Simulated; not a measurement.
# Ba2Zn2F8, r2SCAN: a self-consistent calculation at fixed positions

Program: an electronic-structure code (development build), plane waves with its own PAW datasets. The cell is a known structure type with other elements put in, at an estimated volume, with no exact symmetry. It was generated, and needn't be a real material.

## Input

Lengths are in Å, energies in eV and positions fractional. Keys for the starting density, mixing and convergence are left out.

```yaml
crystal:
  lattice:
    - [4.22696873, -0.0012733, -0.00294984]
    - [2.11569178, -7.30891622, 0.00571197]
    - [0.00410892, 0.00577554, -5.86633815]
  atoms:
    - { symbol: Ba, position: [0.885113, 0.30215, 0.551679] }
    - { symbol: Ba, position: [0.153378, 0.717925, 0.032273] }
    - { symbol: Zn, position: [0.423424, 0.187179, 0.005559] }
    - { symbol: Zn, position: [0.60893, 0.814574, 0.496546] }
    - { symbol: F, position: [0.33551, 0.385372, 0.780051] }
    - { symbol: F, position: [0.706149, 0.606081, 0.300378] }
    - { symbol: F, position: [0.333952, 0.327467, 0.253448] }
    - { symbol: F, position: [0.669443, 0.673649, 0.758278] }
    - { symbol: F, position: [0.473003, 0.058999, 0.658138] }
    - { symbol: F, position: [0.540168, 0.925103, 0.175196] }
    - { symbol: F, position: [0.91669, 0.148385, 0.989103] }
    - { symbol: F, position: [0.069804, 0.844219, 0.479686] }
kpoints:
  mp_grid: { grid: [5, 3, 3], shift: [0.0, 0.0, 0.0] }
magnetization:
  spin_polarized: false
scf:
  occupations: { method: fermi_dirac }
  lower_state_search: "off"
hamiltonian:
  pseudopotentials: { kind: paw }
  xc: r2scan
basis:
  ecutwfc: 500
```

## Result

- Free energy: -25075.3790 eV per cell, -2089.6149 eV per atom (its zero depends on the PAW datasets)
- Energy extrapolated to zero smearing: -25075.3790 eV per cell
- Valence electrons: 100
- k-points at the start of the run: 23
- Spin: not polarised

Electrons near each atom are the smooth valence density's integral over a sphere (radii in Å: Ba 1.40, Zn 1.40, F 0.96). The spheres may overlap, only waves up to 11 Å⁻¹ are summed, and the values aren't ionic charges.

| Atom | Electrons |
|---|---|
| Ba 1 | 7.33 |
| Ba 2 | 7.31 |
| Zn 3 | 11.79 |
| Zn 4 | 11.92 |
| F 5 | 6.77 |
| F 6 | 6.77 |
| F 7 | 6.79 |
| F 8 | 6.78 |
| F 9 | 6.74 |
| F 10 | 6.75 |
| F 11 | 6.73 |
| F 12 | 6.73 |

Long-wave Fourier components of the smooth valence density, as its integral over the cell times exp(-iG·r), in electrons:

| h k l | d, Å | Re | Im |
|---|---|---|---|
| 0 1 0 | 7.308 | 7.91 | 0.78 |
| 0 0 1 | 5.866 | -1.05 | -0.32 |
| 0 1 -1 | 4.579 | -4.32 | -15.9 |
| 0 1 1 | 4.570 | 5.71 | -17.4 |
| 1 1 0 | 4.061 | -21.4 | 1.71 |
| 1 0 0 | 4.060 | -21.0 | 2.48 |
| 0 2 0 | 3.654 | -21.4 | 1.94 |
| 1 0 1 | 3.341 | -1.21 | -11.8 |
| 1 1 1 | 3.340 | 3.04 | 13.4 |
| 1 1 -1 | 3.338 | 4.24 | 10.8 |
| 1 0 -1 | 3.336 | -1.55 | -10.8 |
| 1 2 0 | 3.194 | 9.38 | 0.09 |
| 1 -1 0 | 3.192 | 10.1 | -0.73 |
| 0 2 -1 | 3.104 | -7.16 | -19.9 |

This state isn't known to be the ground state.
